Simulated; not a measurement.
# Zr8P6, revPBE: a self-consistent calculation at fixed positions

Program: an electronic-structure code (development build), plane waves with its own PAW datasets. The cell is a known structure type with other elements put in, at an estimated volume. It was generated, and needn't be a real material.

## Input

Lengths are in Å, energies in eV and positions fractional. Keys for the starting density, mixing and convergence are left out.

```yaml
crystal:
  lattice:
    - [-3.915531, 3.915531, 3.915531]
    - [3.915531, -3.915531, 3.915531]
    - [3.915531, 3.915531, -3.915531]
  atoms:
    - { symbol: Zr, position: [0.166, 0.166, 0.166] }
    - { symbol: Zr, position: [0.834, 0.5, 0.0] }
    - { symbol: Zr, position: [0.5, 0.0, 0.334] }
    - { symbol: Zr, position: [0.0, 0.834, 0.5] }
    - { symbol: Zr, position: [0.334, 0.5, 0.0] }
    - { symbol: Zr, position: [0.666, 0.666, 0.666] }
    - { symbol: Zr, position: [0.0, 0.334, 0.5] }
    - { symbol: Zr, position: [0.5, 0.0, 0.834] }
    - { symbol: P, position: [0.25, 0.625, 0.375] }
    - { symbol: P, position: [0.375, 0.25, 0.625] }
    - { symbol: P, position: [0.75, 0.875, 0.125] }
    - { symbol: P, position: [0.125, 0.75, 0.875] }
    - { symbol: P, position: [0.625, 0.375, 0.25] }
    - { symbol: P, position: [0.875, 0.125, 0.75] }
kpoints:
  mp_grid: { grid: [3, 3, 3], shift: [0.5, 0.5, 0.5] }
magnetization:
  spin_polarized: false
scf:
  occupations: { method: fermi_dirac }
  lower_state_search: "off"
hamiltonian:
  pseudopotentials: { kind: paw }
  xc: revpbe
basis:
  ecutwfc: 420
```

## Result

- Free energy: -38073.4435 eV per cell, -2719.5317 eV per atom (its zero depends on the PAW datasets)
- Energy extrapolated to zero smearing: -38073.3062 eV per cell
- Valence electrons: 126
- k-points at the start of the run: 4
- Spin: not polarised

Electrons near each atom are the smooth valence density's integral over a sphere (radii in Å: Zr 1.40, P 1.39). The spheres may overlap, only waves up to 11 Å⁻¹ are summed, and the values aren't ionic charges.

| Atom | Electrons |
|---|---|
| Zr 1 | 10.29 |
| Zr 2 | 10.29 |
| Zr 3 | 10.29 |
| Zr 4 | 10.29 |
| Zr 5 | 10.29 |
| Zr 6 | 10.29 |
| Zr 7 | 10.29 |
| Zr 8 | 10.29 |
| P 9 | 4.90 |
| P 10 | 4.90 |
| P 11 | 4.90 |
| P 12 | 4.90 |
| P 13 | 4.90 |
| P 14 | 4.90 |

Long-wave Fourier components of the smooth valence density, as its integral over the cell times exp(-iG·r), in electrons:

| h k l | d, Å | Re | Im |
|---|---|---|---|
| 1 0 -2 | 3.197 | 15.0 | 5.33 |
| 1 -2 0 | 3.197 | -15.0 | -5.33 |
| 2 -1 -1 | 3.197 | 15.0 | -5.33 |
| 0 1 1 | 3.197 | -15.0 | -5.33 |
| 0 1 -2 | 3.197 | -15.0 | -5.33 |
| 1 0 1 | 3.197 | -15.0 | -5.33 |
| 1 1 -2 | 3.197 | 15.0 | 5.33 |
| 1 -2 1 | 3.197 | 15.0 | 5.33 |
| 2 0 -1 | 3.197 | -15.0 | 5.33 |
| 2 -1 0 | 3.197 | 15.0 | -5.33 |
| 0 2 -1 | 3.197 | 15.0 | -5.33 |
| 1 1 0 | 3.197 | -15.0 | -5.33 |
| 2 0 -2 | 2.769 | 7.70 | 0.00 |
| 2 -2 0 | 2.769 | 7.70 | 0.00 |

This state isn't known to be the ground state.
